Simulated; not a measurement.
# Ta2O5, r2SCAN: a self-consistent calculation at fixed positions

Program: an electronic-structure code (development build), plane waves with its own PAW datasets. The cell is strained, with displaced atoms. It was generated, and needn't be a real material.

## Input

Lengths are in Å, energies in eV and positions fractional. Keys for the starting density, mixing and convergence are left out.

```yaml
crystal:
  lattice:
    - [2.66453304, 2.40107804, -0.00035904]
    - [2.66539421, -2.40203563, -0.00227404]
    - [1.86766459, -0.00260112, -5.68356677]
  atoms:
    - { symbol: Ta, position: [0.20471764, 0.21467319, 0.73380393] }
    - { symbol: Ta, position: [0.78518613, 0.76597799, 0.27198165] }
    - { symbol: O, position: [0.37573875, 0.02671164, 0.06834651] }
    - { symbol: O, position: [0.97683633, 0.64293367, 0.93382142] }
    - { symbol: O, position: [0.75980837, 0.40229658, 0.69023639] }
    - { symbol: O, position: [0.60404199, 0.23447201, 0.32496128] }
    - { symbol: O, position: [0.19269657, 0.80272021, 0.51377075] }
kpoints:
  mp_grid: { grid: [5, 5, 3], shift: [0.0, 0.0, 0.0] }
magnetization:
  spin_polarized: false
scf:
  occupations: { method: fermi_dirac, width: 0.026 }
  lower_state_search: "off"
hamiltonian:
  pseudopotentials: { kind: paw }
  xc: r2scan
basis:
  ecutwfc: 500
```

## Result

- Free energy: -22733.9325 eV per cell, -3247.7046 eV per atom (its zero depends on the PAW datasets)
- Energy extrapolated to zero smearing: -22733.9325 eV per cell
- Valence electrons: 56
- k-points at the start of the run: 38
- Spin: not polarised

Electrons near each atom are the smooth valence density's integral over a sphere (radii in Å: Ta 1.40, O 0.95). The spheres may overlap, only waves up to 11 Å⁻¹ are summed, and the values aren't ionic charges.

| Atom | Electrons |
|---|---|
| Ta 1 | 11.74 |
| Ta 2 | 11.50 |
| O 3 | 5.71 |
| O 4 | 5.75 |
| O 5 | 5.98 |
| O 6 | 5.92 |
| O 7 | 5.78 |

Long-wave Fourier components of the smooth valence density, as its integral over the cell times exp(-iG·r), in electrons:

| h k l | d, Å | Re | Im |
|---|---|---|---|
| 0 0 1 | 5.683 | -2.27 | 0.68 |
| 0 1 0 | 3.485 | 2.21 | 0.11 |
| 1 0 0 | 3.484 | 3.18 | 0.64 |
| 0 1 1 | 3.305 | 10.8 | -5.11 |
| 1 0 1 | 3.303 | 11.1 | 6.26 |
| 0 0 2 | 2.841 | -7.27 | 0.12 |
| 1 0 -1 | 2.721 | -7.53 | -7.92 |
| 0 1 -1 | 2.720 | -6.88 | 6.69 |
| 1 1 1 | 2.639 | -2.02 | 1.03 |
| 1 1 0 | 2.531 | -7.29 | -0.37 |
| 0 1 2 | 2.480 | -0.33 | 6.93 |
| 1 0 2 | 2.478 | -3.48 | -7.40 |
| 1 -1 0 | 2.402 | -2.46 | -14.8 |
| 1 1 2 | 2.276 | -3.57 | 1.20 |

This state isn't known to be the ground state.
